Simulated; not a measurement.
# Na4Si2O8, PBE: a self-consistent calculation at fixed positions

Program: an electronic-structure code (development build), plane waves with its own PAW datasets. The cell is a known structure type with other elements put in, at an estimated volume. It was generated, and needn't be a real material.

## Input

Lengths are in Å, energies in eV and positions fractional. Keys for the starting density, mixing and convergence are left out.

```yaml
crystal:
  lattice:
    - [0.0, 4.400487, 4.400487]
    - [4.400487, 0.0, 4.400487]
    - [4.400487, 4.400487, 0.0]
  atoms:
    - { symbol: Na, position: [0.625, 0.625, 0.625] }
    - { symbol: Na, position: [0.125, 0.625, 0.625] }
    - { symbol: Na, position: [0.625, 0.625, 0.125] }
    - { symbol: Na, position: [0.625, 0.125, 0.625] }
    - { symbol: Si, position: [0.0, 0.0, 0.0] }
    - { symbol: Si, position: [0.25, 0.25, 0.25] }
    - { symbol: O, position: [0.3689, 0.3689, 0.3689] }
    - { symbol: O, position: [0.3567, 0.8811, 0.8811] }
    - { symbol: O, position: [0.3689, 0.3689, 0.8933] }
    - { symbol: O, position: [0.8811, 0.3567, 0.8811] }
    - { symbol: O, position: [0.8933, 0.3689, 0.3689] }
    - { symbol: O, position: [0.8811, 0.8811, 0.8811] }
    - { symbol: O, position: [0.3689, 0.8933, 0.3689] }
    - { symbol: O, position: [0.8811, 0.8811, 0.3567] }
kpoints:
  mp_grid: { grid: [4, 4, 4], shift: [0.0, 0.0, 0.0] }
magnetization:
  spin_polarized: false
scf:
  occupations: { method: fermi_dirac }
  lower_state_search: "off"
hamiltonian:
  pseudopotentials: { kind: paw }
  xc: pbe
basis:
  ecutwfc: 420
```

## Result

- Free energy: -11756.5508 eV per cell, -839.7536 eV per atom (its zero depends on the PAW datasets)
- Energy extrapolated to zero smearing: -11756.2157 eV per cell
- Valence electrons: 92
- k-points at the start of the run: 8
- Spin: not polarised

Electrons near each atom are the smooth valence density's integral over a sphere (radii in Å: Na 1.40, Si 1.40, O 0.95). The spheres may overlap, only waves up to 11 Å⁻¹ are summed, and the values aren't ionic charges.

| Atom | Electrons |
|---|---|
| Na 1 | 8.65 |
| Na 2 | 8.65 |
| Na 3 | 8.65 |
| Na 4 | 8.65 |
| Si 5 | 4.65 |
| Si 6 | 4.65 |
| O 7 | 5.56 |
| O 8 | 5.56 |
| O 9 | 5.56 |
| O 10 | 5.56 |
| O 11 | 5.56 |
| O 12 | 5.56 |
| O 13 | 5.56 |
| O 14 | 5.56 |

Long-wave Fourier components of the smooth valence density, as its integral over the cell times exp(-iG·r), in electrons:

| h k l | d, Å | Re | Im |
|---|---|---|---|
| 0 0 1 | 5.081 | -7.03 | 7.03 |
| 0 1 0 | 5.081 | -7.03 | 7.03 |
| 1 0 0 | 5.081 | -7.03 | 7.03 |
| 1 1 1 | 5.081 | -7.03 | -7.03 |
| 0 1 -1 | 3.112 | 2.02 | 0.00 |
| 1 0 -1 | 3.112 | 2.02 | 0.00 |
| 1 1 2 | 3.112 | 2.02 | 0.00 |
| 1 2 1 | 3.112 | 2.02 | 0.00 |
| 1 -1 0 | 3.112 | 2.02 | 0.00 |
| 2 1 1 | 3.112 | 2.02 | 0.00 |
| 0 1 2 | 2.654 | 10.0 | 10.0 |
| 0 2 1 | 2.654 | 10.0 | 10.0 |
| 1 0 2 | 2.654 | 10.0 | 10.0 |
| 1 1 -1 | 2.654 | 10.0 | -10.0 |

This state isn't known to be the ground state.
